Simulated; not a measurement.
# Lu2Cl2O4H4, PBE with spin-orbit coupling: a self-consistent calculation at fixed positions

Program: an electronic-structure code (development build), plane waves with its own PAW datasets. The cell matches entry 4315699 of the Crystallography Open Database, at 1.023 times its volume per atom.

## Input

Lengths are in Å, energies in eV and positions fractional. Keys for the starting density, mixing and convergence are left out.

```yaml
crystal:
  lattice:
    - [6.230464, 0.0, 0.0]
    - [0.0, 3.539755, 0.0]
    - [-1.699048, 0.0, 6.378319]
  atoms:
    - { symbol: Lu, position: [0.27931, 0.25, 0.10637] }
    - { symbol: Lu, position: [0.72069, 0.75, 0.89363] }
    - { symbol: Cl, position: [0.2271, 0.75, 0.4222] }
    - { symbol: Cl, position: [0.7729, 0.25, 0.5778] }
    - { symbol: O, position: [0.1052, 0.75, 0.906] }
    - { symbol: O, position: [0.8948, 0.25, 0.094] }
    - { symbol: H, position: [0.131, 0.75, 0.7645] }
    - { symbol: H, position: [0.869, 0.25, 0.2355] }
    - { symbol: O, position: [0.5412, 0.75, 0.1582] }
    - { symbol: O, position: [0.4588, 0.25, 0.8418] }
    - { symbol: H, position: [0.6442, 0.75, 0.2996] }
    - { symbol: H, position: [0.3558, 0.25, 0.7004] }
kpoints:
  mp_grid: { grid: [3, 5, 3], shift: [0.0, 0.0, 0.0] }
magnetization:
  noncollinear: true
  spin_orbit: true
scf:
  occupations: { method: cold, width: 0.0698 }
hamiltonian:
  pseudopotentials: { kind: paw_fr }
  xc: pbe
basis:
  ecutwfc: 420
```

## Result

- Free energy: -34005.8794 eV per cell, -2833.8233 eV per atom (its zero depends on the PAW datasets)
- Energy extrapolated to zero smearing: -34005.8794 eV per cell
- Valence electrons: 92
- k-points at the start of the run: 15
- Spin: spinor wavefunctions, with every site's spin moment under 0.01 μB

Electrons near each atom are the smooth valence density's integral over a sphere (radii in Å: Lu 1.40, Cl 1.28, O 0.95, H 0.66). The spheres may overlap, only waves up to 11 Å⁻¹ are summed, and the values aren't ionic charges.

| Atom | Electrons |
|---|---|
| Lu 1 | 22.86 |
| Lu 2 | 22.86 |
| Cl 3 | 6.25 |
| Cl 4 | 6.25 |
| O 5 | 5.88 |
| O 6 | 5.88 |
| H 7 | 1.00 |
| H 8 | 1.00 |
| O 9 | 5.87 |
| O 10 | 5.87 |
| H 11 | 1.00 |
| H 12 | 1.00 |

Long-wave Fourier components of the smooth valence density, as its integral over the cell times exp(-iG·r), in electrons:

| h k l | d, Å | Re | Im |
|---|---|---|---|
| 0 0 1 | 6.378 | 39.8 | 0.00 |
| 1 0 0 | 6.021 | -8.30 | 0.00 |
| 1 0 -1 | 5.079 | 17.0 | 0.00 |
| 1 0 1 | 3.905 | -25.8 | 0.00 |
| 0 0 2 | 3.189 | 10.5 | 0.00 |
| 1 0 -2 | 3.177 | 25.7 | 0.00 |
| 0 1 1 | 3.095 | -15.6 | 0.00 |
| 0 1 -1 | 3.095 | 15.6 | 0.00 |
| 1 1 0 | 3.051 | -23.7 | 0.00 |
| 1 -1 0 | 3.051 | 23.7 | 0.00 |
| 2 0 -1 | 3.041 | -21.0 | 0.00 |
| 2 0 0 | 3.010 | -29.1 | 0.00 |
| 1 1 -1 | 2.904 | -20.2 | 0.00 |
| 1 -1 -1 | 2.904 | 20.2 | 0.00 |

This state isn't known to be the ground state.
